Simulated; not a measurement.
# Pt7Sb4Nd3, RPBE +U: a self-consistent calculation at fixed positions

Program: an electronic-structure code (development build), plane waves with its own PAW datasets. The cell is a crystal's, with a point defect. It was generated, and needn't be a real material.

## Input

Lengths are in Å, energies in eV and positions fractional. Keys for the starting density, mixing and convergence are left out.

```yaml
crystal:
  lattice:
    - [0.007342, 4.204884, 0.062534]
    - [7.692349, -2.088384, -0.052927]
    - [-1.653909, 1.98202, -8.055699]
  atoms:
    - { symbol: Pt, position: [0.394363, 0.077374, 0.410013] }
    - { symbol: Sb, position: [0.643853, 0.879854, 0.59434] }
    - { symbol: Nd, position: [0.186147, 0.666343, 0.294573] }
    - { symbol: Nd, position: [0.845338, 0.325738, 0.662993] }
    - { symbol: Nd, position: [0.494603, 0.996842, 0.024954] }
    - { symbol: Pt, position: [0.178997, 0.06743, 0.714967] }
    - { symbol: Pt, position: [0.829999, 0.95057, 0.281215] }
    - { symbol: Pt, position: [0.330008, 0.58732, 0.868065] }
    - { symbol: Pt, position: [0.577246, 0.387989, 0.158507] }
    - { symbol: Sb, position: [0.022862, 0.72246, 0.691289] }
    - { symbol: Pt, position: [0.993539, 0.295973, 0.321315] }
    - { symbol: Pt, position: [0.516238, 0.524486, 0.503398] }
    - { symbol: Sb, position: [0.144516, 0.305134, 0.97553] }
    - { symbol: Sb, position: [0.84974, 0.703435, 0.035149] }
kpoints:
  mp_grid: { grid: [5, 3, 3], shift: [0.0, 0.5, 0.0] }
magnetization:
  spin_polarized: false
scf:
  occupations: { method: fermi_dirac, width: 0.0265 }
hamiltonian:
  pseudopotentials: { kind: paw }
  xc: rpbe
  hubbard:
    projectors: all-electron-ortho-atomic
    sites: [{ species: Nd, l: f, u_eff: 4.85 }]
basis:
  ecutwfc: 420
```

## Result

- Free energy: -135744.6009 eV per cell, -9696.0429 eV per atom (its zero depends on the PAW datasets)
- Energy extrapolated to zero smearing: -135744.5823 eV per cell
- Valence electrons: 228
- k-points at the start of the run: 23
- Spin: not polarised

Electrons near each atom are the smooth valence density's integral over a sphere (radii in Å: Pt 1.40, Sb 1.40, Nd 1.40). The spheres may overlap, only waves up to 11 Å⁻¹ are summed, and the values aren't ionic charges.

| Atom | Electrons |
|---|---|
| Pt 1 | 17.38 |
| Sb 2 | 13.52 |
| Nd 3 | 11.76 |
| Nd 4 | 11.73 |
| Nd 5 | 11.68 |
| Pt 6 | 17.41 |
| Pt 7 | 17.57 |
| Pt 8 | 17.37 |
| Pt 9 | 17.28 |
| Sb 10 | 13.52 |
| Pt 11 | 17.18 |
| Pt 12 | 17.08 |
| Sb 13 | 13.54 |
| Sb 14 | 13.60 |

Eigenvalues of the Hubbard occupation matrices (for one spin):

- Nd 3 4f: 0.01 0.01 0.01 0.01 0.01 0.72 0.98
- Nd 4 4f: 0.01 0.01 0.01 0.01 0.02 0.70 0.98
- Nd 5 4f: 0.01 0.01 0.01 0.01 0.01 0.75 0.98

Long-wave Fourier components of the smooth valence density, as its integral over the cell times exp(-iG·r), in electrons:

| h k l | d, Å | Re | Im |
|---|---|---|---|
| 0 0 1 | 8.089 | -11.6 | -9.19 |
| 0 1 0 | 7.544 | -2.87 | -2.11 |
| 0 1 -1 | 6.159 | -0.08 | 3.56 |
| 0 1 1 | 5.041 | -29.8 | 0.09 |
| 0 0 2 | 4.045 | -7.53 | -1.98 |
| 1 0 0 | 4.003 | 0.00 | -6.23 |
| 1 -1 1 | 3.954 | 4.40 | 3.06 |
| 1 -1 0 | 3.908 | 11.5 | 5.68 |
| 0 1 -2 | 3.901 | -18.9 | 4.77 |
| 1 0 1 | 3.853 | 24.2 | -0.96 |
| 0 2 0 | 3.772 | 9.37 | -0.80 |
| 0 2 -1 | 3.712 | -33.1 | 4.85 |
| 1 0 -1 | 3.371 | -12.5 | -11.5 |
| 0 1 2 | 3.303 | -3.67 | 1.90 |

This state isn't known to be the ground state.
